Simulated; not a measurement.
# Au4Be4, PBE0: a self-consistent calculation at fixed positions

Program: an electronic-structure code (development build), plane waves with its own PAW datasets. The cell is strained, with displaced atoms. It was generated, and needn't be a real material.

## Input

Lengths are in Å, energies in eV and positions fractional. Keys for the starting density, mixing and convergence are left out.

```yaml
crystal:
  lattice:
    - [4.65275, -0.034995, 0.009851]
    - [-0.034995, 4.636994, 0.001644]
    - [0.009851, 0.001644, 4.564598]
  atoms:
    - { symbol: Au, position: [0.146449, 0.132635, 0.248993] }
    - { symbol: Au, position: [0.376137, 0.889126, 0.689944] }
    - { symbol: Au, position: [0.643385, 0.34597, 0.853337] }
    - { symbol: Au, position: [0.82553, 0.604557, 0.355511] }
    - { symbol: Be, position: [0.808861, 0.877831, 0.857568] }
    - { symbol: Be, position: [0.608522, 0.210792, 0.358682] }
    - { symbol: Be, position: [0.290571, 0.628543, 0.161768] }
    - { symbol: Be, position: [0.153989, 0.342828, 0.658024] }
kpoints:
  mp_grid: { grid: [2, 2, 2], shift: [0, 0, 0] }
magnetization:
  spin_polarized: false
scf:
  occupations: { method: fermi_dirac }
hamiltonian:
  pseudopotentials: { kind: paw }
  xc: pbe0
basis:
  ecutwfc: 420
```

## Result

The hybrid ran on the mesh above. Its free energy and density were then corrected to a 4×4×4 mesh, by adding the change that a PBE run showed between the two meshes.

- Free energy: -52968.2199 eV per cell, -6621.0275 eV per atom (its zero depends on the PAW datasets)
- Valence electrons: 84
- k-points at the start of the run: 8
- Spin: not polarised

Electrons near each atom are the smooth valence density's integral over a sphere (radii in Å: Au 1.40, Be 1.31). The spheres may overlap, only waves up to 11 Å⁻¹ are summed, and the values aren't ionic charges.

| Atom | Electrons |
|---|---|
| Au 1 | 18.30 |
| Au 2 | 18.29 |
| Au 3 | 18.29 |
| Au 4 | 18.26 |
| Be 5 | 2.17 |
| Be 6 | 2.76 |
| Be 7 | 2.06 |
| Be 8 | 2.38 |

Long-wave Fourier components of the smooth valence density, as its integral over the cell times exp(-iG·r), in electrons:

| h k l | d, Å | Re | Im |
|---|---|---|---|
| 1 0 0 | 4.652 | -4.32 | 2.44 |
| 0 1 0 | 4.637 | 0.91 | -5.29 |
| 0 0 1 | 4.565 | -5.75 | -0.99 |
| 1 -1 0 | 3.309 | -1.52 | -25.6 |
| 1 0 1 | 3.265 | -5.84 | -23.2 |
| 1 1 0 | 3.260 | -2.40 | -27.7 |
| 0 1 1 | 3.254 | -4.02 | -9.53 |
| 0 1 -1 | 3.252 | 1.04 | -15.7 |
| 1 0 -1 | 3.251 | -3.61 | 27.8 |
| 1 -1 1 | 2.682 | 0.38 | -22.5 |
| 1 -1 -1 | 2.676 | 1.70 | 24.1 |
| 1 1 1 | 2.657 | 8.09 | 22.8 |
| 1 1 -1 | 2.648 | 17.0 | -8.79 |
| 2 0 0 | 2.326 | -9.70 | -1.32 |

This state isn't known to be the ground state.
